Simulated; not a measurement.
# Li4O8W2As, a composed functional: a self-consistent calculation at fixed positions

Program: an electronic-structure code (development build), plane waves with its own PAW datasets. The cell is a crystal's, with a point defect. It was generated, and needn't be a real material.

## Input

Lengths are in Å, energies in eV and positions fractional. Keys for the starting density, mixing and convergence are left out.

```yaml
crystal:
  lattice:
    - [5.027393, 3.094758, -0.046391]
    - [5.055541, -3.140933, -0.023988]
    - [0.086731, 0.018578, -5.28909]
  atoms:
    - { symbol: Li, position: [0.182789, 0.488734, 0.79653] }
    - { symbol: Li, position: [0.559374, 0.805546, 0.70121] }
    - { symbol: Li, position: [0.8084, 0.536894, 0.188573] }
    - { symbol: Li, position: [0.456676, 0.210677, 0.296526] }
    - { symbol: O, position: [0.494864, 0.243195, 0.612403] }
    - { symbol: O, position: [0.781473, 0.511854, 0.882479] }
    - { symbol: O, position: [0.518112, 0.766916, 0.372045] }
    - { symbol: O, position: [0.238051, 0.462164, 0.129661] }
    - { symbol: O, position: [0.028295, 0.198671, 0.42209] }
    - { symbol: O, position: [0.796495, 0.968515, 0.082732] }
    - { symbol: O, position: [0.964148, 0.813337, 0.578737] }
    - { symbol: O, position: [0.210015, 0.02607, 0.94697] }
    - { symbol: W, position: [0.827914, 0.167228, 0.738082] }
    - { symbol: W, position: [0.187328, 0.816092, 0.249887] }
    - { symbol: As, position: [0.166181, 0.230399, 0.111615] }
kpoints:
  mp_grid: { grid: [4, 4, 4], shift: [0.5, 0.0, 0.5] }
magnetization:
  spin_polarized: false
scf:
  occupations: { method: fermi_dirac }
  lower_state_search: "off"
hamiltonian:
  pseudopotentials: { kind: paw }
  xc: { exchange: rpbe, correlation: pbe }
total_charge: 1
basis:
  ecutwfc: 420
```

## Result

- Free energy: -31034.5575 eV per cell, -2068.9705 eV per atom (its zero depends on the PAW datasets)
- Energy extrapolated to zero smearing: -31034.4493 eV per cell
- Valence electrons: 102
- k-points at the start of the run: 32
- Spin: not polarised

Electrons near each atom are the smooth valence density's integral over a sphere (radii in Å: Li 1.40, O 0.95, W 1.40, As 1.40). The spheres may overlap, only waves up to 11 Å⁻¹ are summed, and the values aren't ionic charges.

| Atom | Electrons |
|---|---|
| Li 1 | 3.61 |
| Li 2 | 3.40 |
| Li 3 | 4.42 |
| Li 4 | 4.89 |
| O 5 | 5.66 |
| O 6 | 5.63 |
| O 7 | 5.63 |
| O 8 | 5.97 |
| O 9 | 5.72 |
| O 10 | 5.53 |
| O 11 | 5.61 |
| O 12 | 6.28 |
| W 13 | 12.33 |
| W 14 | 12.45 |
| As 15 | 17.63 |

Long-wave Fourier components of the smooth valence density, as its integral over the cell times exp(-iG·r), in electrons:

| h k l | d, Å | Re | Im |
|---|---|---|---|
| 0 1 0 | 5.325 | 12.7 | -12.6 |
| 0 0 1 | 5.288 | 9.12 | -9.88 |
| 1 0 0 | 5.281 | 17.1 | -10.4 |
| 1 1 0 | 5.040 | 3.89 | -6.98 |
| 1 0 1 | 3.772 | -15.5 | -10.6 |
| 0 1 1 | 3.764 | 4.38 | -8.64 |
| 0 1 -1 | 3.741 | -10.1 | -6.86 |
| 1 0 -1 | 3.703 | 30.8 | -6.12 |
| 1 1 1 | 3.692 | -14.6 | -0.14 |
| 1 1 -1 | 3.607 | -3.26 | -12.5 |
| 1 -1 0 | 3.118 | 8.46 | 4.72 |
| 1 2 0 | 2.969 | 8.53 | 6.77 |
| 2 1 0 | 2.947 | 3.09 | 2.52 |
| 1 -1 1 | 2.694 | 9.58 | -4.36 |

This state isn't known to be the ground state.
